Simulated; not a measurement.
# Lu2Te2O2, LDA: a self-consistent calculation at fixed positions

Program: an electronic-structure code (development build), plane waves with its own PAW datasets. The cell is a known structure type with other elements put in, at an estimated volume, with no exact symmetry. It was generated, and needn't be a real material.

## Input

Lengths are in Å, energies in eV and positions fractional. Keys for the starting density, mixing and convergence are left out.

```yaml
crystal:
  lattice:
    - [3.85812795, 0.0421587, -0.07363667]
    - [0.0421587, 3.97842828, 0.04693533]
    - [-0.13465111, 0.08582702, 7.31689013]
  atoms:
    - { symbol: Lu, position: [0.214534, 0.249959, 0.178416] }
    - { symbol: Lu, position: [0.728364, 0.75316, 0.820128] }
    - { symbol: Te, position: [0.264862, 0.259209, 0.648672] }
    - { symbol: Te, position: [0.7553, 0.739194, 0.373445] }
    - { symbol: O, position: [0.768309, 0.239875, 0.015296] }
    - { symbol: O, position: [0.248878, 0.800168, 0.015099] }
kpoints:
  mp_grid: { grid: [5, 5, 3], shift: [0.0, 0.0, 0.5] }
magnetization:
  spin_polarized: false
scf:
  occupations: { method: fermi_dirac }
  lower_state_search: "off"
hamiltonian:
  pseudopotentials: { kind: paw }
  xc: lda
basis:
  ecutwfc: 420
```

## Result

- Free energy: -43757.8172 eV per cell, -7292.9695 eV per atom (its zero depends on the PAW datasets)
- Energy extrapolated to zero smearing: -43757.7600 eV per cell
- Valence electrons: 94
- k-points at the start of the run: 38
- Spin: not polarised

Electrons near each atom are the smooth valence density's integral over a sphere (radii in Å: Lu 1.40, Te 1.40, O 0.95). The spheres may overlap, only waves up to 11 Å⁻¹ are summed, and the values aren't ionic charges.

| Atom | Electrons |
|---|---|
| Lu 1 | 23.10 |
| Lu 2 | 22.89 |
| Te 3 | 14.19 |
| Te 4 | 14.15 |
| O 5 | 5.63 |
| O 6 | 5.60 |

Long-wave Fourier components of the smooth valence density, as its integral over the cell times exp(-iG·r), in electrons:

| h k l | d, Å | Re | Im |
|---|---|---|---|
| 0 0 1 | 7.311 | 12.7 | 0.27 |
| 0 1 0 | 3.977 | 0.87 | -0.27 |
| 1 0 0 | 3.855 | 1.60 | 0.31 |
| 0 0 2 | 3.656 | -17.5 | -1.70 |
| 0 1 1 | 3.530 | -14.8 | -1.34 |
| 1 0 -1 | 3.465 | 18.6 | 5.88 |
| 0 1 -1 | 3.459 | 20.3 | -1.69 |
| 1 0 1 | 3.358 | -15.2 | -8.16 |
| 1 1 0 | 2.799 | -41.5 | -6.08 |
| 1 -1 0 | 2.738 | 40.8 | 4.36 |
| 0 1 2 | 2.724 | -40.4 | 1.79 |
| 1 0 -2 | 2.704 | 41.2 | 5.47 |
| 0 1 -2 | 2.660 | 42.8 | 2.08 |
| 1 1 -1 | 2.623 | 8.01 | -2.56 |

This state isn't known to be the ground state.
